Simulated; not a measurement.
# Sb2Rh4, r2SCAN: a self-consistent calculation at fixed positions

Program: an electronic-structure code (development build), plane waves with its own PAW datasets. The cell is a crystal's, with a point defect. It was generated, and needn't be a real material.

## Input

Lengths are in Å, energies in eV and positions fractional. Keys for the starting density, mixing and convergence are left out.

```yaml
crystal:
  lattice:
    - [-0.07685, 3.662182, 3.61622]
    - [3.598095, 0.008716, 3.530655]
    - [3.676457, 3.654979, -0.069646]
  atoms:
    - { symbol: Sb, position: [0.651775, 0.652633, 0.62087] }
    - { symbol: Rh, position: [0.100919, 0.624836, 0.594786] }
    - { symbol: Rh, position: [0.653551, 0.591012, 0.097041] }
    - { symbol: Rh, position: [0.589306, 0.186829, 0.594592] }
    - { symbol: Sb, position: [0.966458, 0.976026, 0.019007] }
    - { symbol: Rh, position: [0.207093, 0.24786, 0.2795] }
kpoints:
  mp_grid: { grid: [4, 4, 4], shift: [0.0, 0.5, 0.0] }
magnetization:
  spin_polarized: false
scf:
  occupations: { method: fermi_dirac, width: 0.0285 }
  lower_state_search: "off"
hamiltonian:
  pseudopotentials: { kind: paw }
  xc: r2scan
basis:
  ecutwfc: 500
```

## Result

- Free energy: -38655.8304 eV per cell, -6442.6384 eV per atom (its zero depends on the PAW datasets)
- Energy extrapolated to zero smearing: -38655.8207 eV per cell
- Valence electrons: 98
- k-points at the start of the run: 32
- Spin: not polarised

Electrons near each atom are the smooth valence density's integral over a sphere (radii in Å: Sb 1.40, Rh 1.40). The spheres may overlap, only waves up to 11 Å⁻¹ are summed, and the values aren't ionic charges.

| Atom | Electrons |
|---|---|
| Sb 1 | 13.93 |
| Rh 2 | 16.85 |
| Rh 3 | 16.73 |
| Rh 4 | 16.69 |
| Sb 5 | 13.09 |
| Rh 6 | 16.09 |

Long-wave Fourier components of the smooth valence density, as its integral over the cell times exp(-iG·r), in electrons:

| h k l | d, Å | Re | Im |
|---|---|---|---|
| 1 0 0 | 4.275 | -0.11 | 8.74 |
| 0 0 1 | 4.263 | -10.7 | 0.55 |
| 1 1 1 | 4.156 | -2.73 | -11.9 |
| 0 1 0 | 4.143 | -10.6 | 1.72 |
| 0 1 1 | 3.673 | -3.46 | 3.75 |
| 1 0 1 | 3.654 | -2.83 | 2.48 |
| 1 1 0 | 3.606 | -5.22 | 2.57 |
| 1 0 -1 | 2.630 | 14.8 | 9.21 |
| 1 1 2 | 2.591 | 18.1 | 5.58 |
| 1 -1 0 | 2.590 | 16.2 | -7.57 |
| 2 1 1 | 2.572 | 18.9 | 8.41 |
| 0 1 -1 | 2.561 | 16.1 | 5.37 |
| 1 2 1 | 2.520 | 17.6 | 17.5 |
| 1 -1 -1 | 2.237 | 14.6 | 18.0 |

This state isn't known to be the ground state.
